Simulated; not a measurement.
# SrH3N, PBE: a self-consistent calculation at fixed positions

Program: an electronic-structure code (development build), plane waves with its own PAW datasets. The system is an isolated atom, molecule or cluster in a periodic box.

## Input

Lengths are in Å, energies in eV and positions fractional. Keys for the starting density, mixing and convergence are left out.

```yaml
crystal:
  lattice:
    - [15.08309, 0.0, 0.0]
    - [0.0, 15.08309, 0.0]
    - [0.0, 0.0, 15.08309]
  atoms:
    - { symbol: Sr, position: [0.5, 0.5, 0.5] }
    - { symbol: H, position: [0.636540608, 0.5, 0.5] }
    - { symbol: H, position: [0.5, 0.636540608, 0.5] }
    - { symbol: H, position: [0.363459392, 0.5, 0.5] }
    - { symbol: "N", position: [0.5, 0.343692656, 0.5] }
kpoints:
  mp_grid: { grid: [1, 1, 1], shift: [0.0, 0.0, 0.0] }
magnetization:
  spin_polarized: false
scf:
  occupations: { method: fermi_dirac }
  lower_state_search: "off"
hamiltonian:
  pseudopotentials: { kind: paw }
  xc: pbe
basis:
  ecutwfc: 420
```

## Result

- Free energy: -3965.5215 eV per cell, -793.1043 eV per atom (its zero depends on the PAW datasets)
- Energy extrapolated to zero smearing: -3965.3469 eV per cell
- Valence electrons: 18
- k-points at the start of the run: 1
- Spin: not polarised

Electrons near each atom are the smooth valence density's integral over a sphere (radii in Å: Sr 1.40, H 0.66, N 1.02). The spheres may overlap, only waves up to 11 Å⁻¹ are summed, and the values aren't ionic charges.

| Atom | Electrons |
|---|---|
| Sr 1 | 8.20 |
| H 2 | 0.56 |
| H 3 | 0.57 |
| H 4 | 0.56 |
| N 5 | 4.20 |

Long-wave Fourier components of the smooth valence density, as its integral over the cell times exp(-iG·r), in electrons:

| h k l | d, Å | Re | Im |
|---|---|---|---|
| 0 0 1 | 15.083 | -17.6 | 0.00 |
| 0 1 0 | 15.083 | -14.8 | -3.47 |
| 1 0 0 | 15.083 | -16.7 | 0.00 |
| 0 1 1 | 10.665 | 14.4 | 3.39 |
| 0 1 -1 | 10.665 | 14.4 | 3.39 |
| 1 0 1 | 10.665 | 16.3 | 0.00 |
| 1 0 -1 | 10.665 | 16.3 | 0.00 |
| 1 1 0 | 10.665 | 13.6 | 3.39 |
| 1 -1 0 | 10.665 | 13.6 | -3.39 |
| 1 1 1 | 8.708 | -13.3 | -3.31 |
| 1 1 -1 | 8.708 | -13.3 | -3.31 |
| 1 -1 1 | 8.708 | -13.3 | 3.31 |
| 1 -1 -1 | 8.708 | -13.3 | 3.31 |
| 0 0 2 | 7.542 | 16.3 | 0.00 |

This state isn't known to be the ground state.
